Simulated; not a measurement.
# Re4P6Cl2, r2SCAN with spin-orbit coupling: a self-consistent calculation at fixed positions

Program: an electronic-structure code (development build), plane waves with its own PAW datasets. The cell is a known structure type with other elements put in, at an estimated volume. It was generated, and needn't be a real material.

## Input

Lengths are in Å, energies in eV and positions fractional. Keys for the starting density, mixing and convergence are left out.

```yaml
crystal:
  lattice:
    - [3.806075, 4.290849, 0.0]
    - [3.806075, -4.290849, 0.0]
    - [1.352095, 0.0, -7.087925]
  atoms:
    - { symbol: Re, position: [0.149, 0.851, 0.0] }
    - { symbol: Re, position: [0.851, 0.149, 0.5] }
    - { symbol: Re, position: [0.638, 0.35, 0.92] }
    - { symbol: Re, position: [0.35, 0.638, 0.42] }
    - { symbol: P, position: [0.162, 0.07, 0.682] }
    - { symbol: P, position: [0.07, 0.162, 0.182] }
    - { symbol: P, position: [0.038, 0.446, 0.962] }
    - { symbol: P, position: [0.446, 0.038, 0.462] }
    - { symbol: P, position: [0.411, 0.321, 0.24] }
    - { symbol: P, position: [0.321, 0.411, 0.74] }
    - { symbol: Cl, position: [0.598, 0.908, 0.004] }
    - { symbol: Cl, position: [0.908, 0.598, 0.504] }
kpoints:
  mp_grid: { grid: [3, 3, 3], shift: [0.5, 0.5, 0.5] }
magnetization:
  noncollinear: true
  spin_orbit: true
scf:
  occupations: { method: cold, width: 0.0367 }
hamiltonian:
  pseudopotentials: { kind: paw_fr }
  xc: r2scan
basis:
  ecutwfc: 500
```

## Result

- Free energy: -50137.6479 eV per cell, -4178.1373 eV per atom (its zero depends on the PAW datasets)
- Energy extrapolated to zero smearing: -50137.6480 eV per cell
- Valence electrons: 104
- k-points at the start of the run: 10
- Spin: spinor wavefunctions, with every site's spin moment under 0.01 μB

Electrons near each atom are the smooth valence density's integral over a sphere (radii in Å: Re 1.40, P 1.39, Cl 1.28). The spheres may overlap, only waves up to 11 Å⁻¹ are summed, and the values aren't ionic charges.

| Atom | Electrons |
|---|---|
| Re 1 | 13.53 |
| Re 2 | 13.53 |
| Re 3 | 13.56 |
| Re 4 | 13.56 |
| P 5 | 5.06 |
| P 6 | 5.06 |
| P 7 | 5.16 |
| P 8 | 5.16 |
| P 9 | 5.04 |
| P 10 | 5.04 |
| Cl 11 | 6.20 |
| Cl 12 | 6.20 |

Long-wave Fourier components of the smooth valence density, as its integral over the cell times exp(-iG·r), in electrons:

| h k l | d, Å | Re | Im |
|---|---|---|---|
| 0 1 0 | 5.638 | 0.19 | -6.38 |
| 1 0 0 | 5.638 | 0.19 | -6.38 |
| 0 1 1 | 4.751 | 8.95 | -0.04 |
| 1 0 1 | 4.751 | -8.95 | 0.04 |
| 1 -1 0 | 4.291 | -10.3 | 0.00 |
| 0 1 -1 | 4.137 | -3.27 | 2.82 |
| 1 0 -1 | 4.137 | 3.27 | -2.82 |
| 1 1 0 | 3.739 | 26.1 | 1.41 |
| 1 -1 1 | 3.671 | 8.58 | -24.1 |
| 1 -1 -1 | 3.671 | -8.58 | -24.1 |
| 0 0 2 | 3.544 | 34.1 | 13.7 |
| 0 1 2 | 3.212 | 4.13 | -3.41 |
| 1 0 2 | 3.212 | 4.13 | -3.41 |
| 1 1 2 | 2.853 | 12.1 | 11.2 |

This state isn't known to be the ground state.
